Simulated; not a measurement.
# Cd2C2O6, PBE: a self-consistent calculation at fixed positions

Program: an electronic-structure code (development build), plane waves with its own PAW datasets. The cell is strained, with displaced atoms. It was generated, and needn't be a real material.

## Input

Lengths are in Å, energies in eV and positions fractional. Keys for the starting density, mixing and convergence are left out.

```yaml
crystal:
  lattice:
    - [2.567756, 4.458329, 0.136598]
    - [-2.576769, 4.463532, 0.090235]
    - [0.054184, -2.829382, 5.295575]
  atoms:
    - { symbol: Cd, position: [0.010712, 0.987435, 0.995608] }
    - { symbol: Cd, position: [0.4979, 0.50016, 0.494626] }
    - { symbol: C, position: [0.252193, 0.235331, 0.740115] }
    - { symbol: C, position: [0.742704, 0.735346, 0.245284] }
    - { symbol: O, position: [0.510152, 0.99642, 0.752555] }
    - { symbol: O, position: [0.243008, 0.496031, 0.739984] }
    - { symbol: O, position: [0.974863, 0.254412, 0.750662] }
    - { symbol: O, position: [0.469792, 0.021862, 0.25108] }
    - { symbol: O, position: [0.759686, 0.470088, 0.250679] }
    - { symbol: O, position: [0.039087, 0.748489, 0.236343] }
kpoints:
  mp_grid: { grid: [4, 4, 4], shift: [0.5, 0.0, 0.0] }
magnetization:
  spin_polarized: false
scf:
  occupations: { method: fermi_dirac }
  lower_state_search: "off"
hamiltonian:
  pseudopotentials: { kind: paw }
  xc: pbe
basis:
  ecutwfc: 420
```

## Result

- Free energy: -20411.9697 eV per cell, -2041.1970 eV per atom (its zero depends on the PAW datasets)
- Energy extrapolated to zero smearing: -20411.9697 eV per cell
- Valence electrons: 84
- k-points at the start of the run: 32
- Spin: not polarised

Electrons near each atom are the smooth valence density's integral over a sphere (radii in Å: Cd 1.40, C 1.06, O 0.95). The spheres may overlap, only waves up to 11 Å⁻¹ are summed, and the values aren't ionic charges.

| Atom | Electrons |
|---|---|
| Cd 1 | 18.63 |
| Cd 2 | 18.57 |
| C 3 | 5.43 |
| C 4 | 4.49 |
| O 5 | 5.92 |
| O 6 | 5.89 |
| O 7 | 5.77 |
| O 8 | 5.70 |
| O 9 | 5.83 |
| O 10 | 5.62 |

Long-wave Fourier components of the smooth valence density, as its integral over the cell times exp(-iG·r), in electrons:

| h k l | d, Å | Re | Im |
|---|---|---|---|
| 0 0 1 | 5.365 | 0.08 | -0.03 |
| 1 0 0 | 4.336 | 0.29 | -2.46 |
| 0 1 0 | 4.310 | -0.18 | -0.43 |
| 1 1 -1 | 4.238 | 0.89 | 1.79 |
| 1 1 0 | 3.988 | 18.0 | -0.25 |
| 0 1 -1 | 3.885 | 17.6 | 0.62 |
| 1 0 -1 | 3.826 | 19.2 | -1.35 |
| 1 0 1 | 3.049 | 37.5 | 0.46 |
| 0 1 1 | 3.003 | 38.5 | 2.66 |
| 1 1 -2 | 2.912 | 35.6 | -0.74 |
| 0 0 2 | 2.683 | -3.17 | 0.25 |
| 1 1 1 | 2.677 | -0.53 | -1.28 |
| 0 1 -2 | 2.598 | -0.48 | 1.85 |
| 1 2 -1 | 2.576 | 17.5 | -0.17 |

This state isn't known to be the ground state.
